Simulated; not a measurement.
# SrAg2Cu4, PBE: a self-consistent calculation at fixed positions

Program: an electronic-structure code (development build), plane waves with its own PAW datasets. The cell is a known structure type with other elements put in, at an estimated volume. It was generated, and needn't be a real material.

## Input

Lengths are in Å, energies in eV and positions fractional. Keys for the starting density, mixing and convergence are left out.

```yaml
crystal:
  lattice:
    - [2.107486, 3.650267, 0.0]
    - [-2.107486, 3.650267, 0.0]
    - [0.0, -2.433512, 7.839596]
  atoms:
    - { symbol: Sr, position: [0.0, 0.0, 0.0] }
    - { symbol: Ag, position: [0.2474, 0.2474, 0.7422] }
    - { symbol: Ag, position: [0.7526, 0.7526, 0.2578] }
    - { symbol: Cu, position: [0.1434, 0.1434, 0.4302] }
    - { symbol: Cu, position: [0.8566, 0.8566, 0.5698] }
    - { symbol: Cu, position: [0.4385, 0.4385, 0.3155] }
    - { symbol: Cu, position: [0.5615, 0.5615, 0.6845] }
kpoints:
  mp_grid: { grid: [5, 5, 3], shift: [0.5, 0.5, 0.5] }
magnetization:
  spin_polarized: false
scf:
  occupations: { method: fermi_dirac, width: 0.0327 }
  lower_state_search: "off"
hamiltonian:
  pseudopotentials: { kind: paw }
  xc: pbe
basis:
  ecutwfc: 420
```

## Result

- Free energy: -45225.2318 eV per cell, -6460.7474 eV per atom (its zero depends on the PAW datasets)
- Energy extrapolated to zero smearing: -45225.2248 eV per cell
- Valence electrons: 124
- k-points at the start of the run: 24
- Spin: not polarised

Electrons near each atom are the smooth valence density's integral over a sphere (radii in Å: Sr 1.40, Ag 1.40, Cu 1.40). The spheres may overlap, only waves up to 11 Å⁻¹ are summed, and the values aren't ionic charges.

| Atom | Electrons |
|---|---|
| Sr 1 | 8.04 |
| Ag 2 | 18.38 |
| Ag 3 | 18.38 |
| Cu 4 | 18.64 |
| Cu 5 | 18.64 |
| Cu 6 | 18.64 |
| Cu 7 | 18.64 |

Long-wave Fourier components of the smooth valence density, as its integral over the cell times exp(-iG·r), in electrons:

| h k l | d, Å | Re | Im |
|---|---|---|---|
| 0 0 1 | 7.840 | -40.6 | 0.00 |
| 0 0 2 | 3.920 | -24.8 | 0.00 |
| 0 1 0 | 3.607 | -3.50 | 0.00 |
| 1 0 0 | 3.607 | -3.50 | 0.00 |
| 1 1 -1 | 3.607 | -3.50 | 0.00 |
| 0 1 -1 | 3.486 | -7.26 | 0.00 |
| 1 0 -1 | 3.486 | -7.26 | 0.00 |
| 1 1 0 | 3.486 | -7.25 | 0.00 |
| 0 1 1 | 3.101 | 4.80 | 0.00 |
| 1 0 1 | 3.101 | 4.80 | 0.00 |
| 1 1 -2 | 3.101 | 4.79 | 0.00 |
| 0 1 -2 | 2.884 | 10.6 | 0.00 |
| 1 0 -2 | 2.884 | 10.6 | 0.00 |
| 1 1 1 | 2.884 | 10.6 | 0.00 |

This state isn't known to be the ground state.
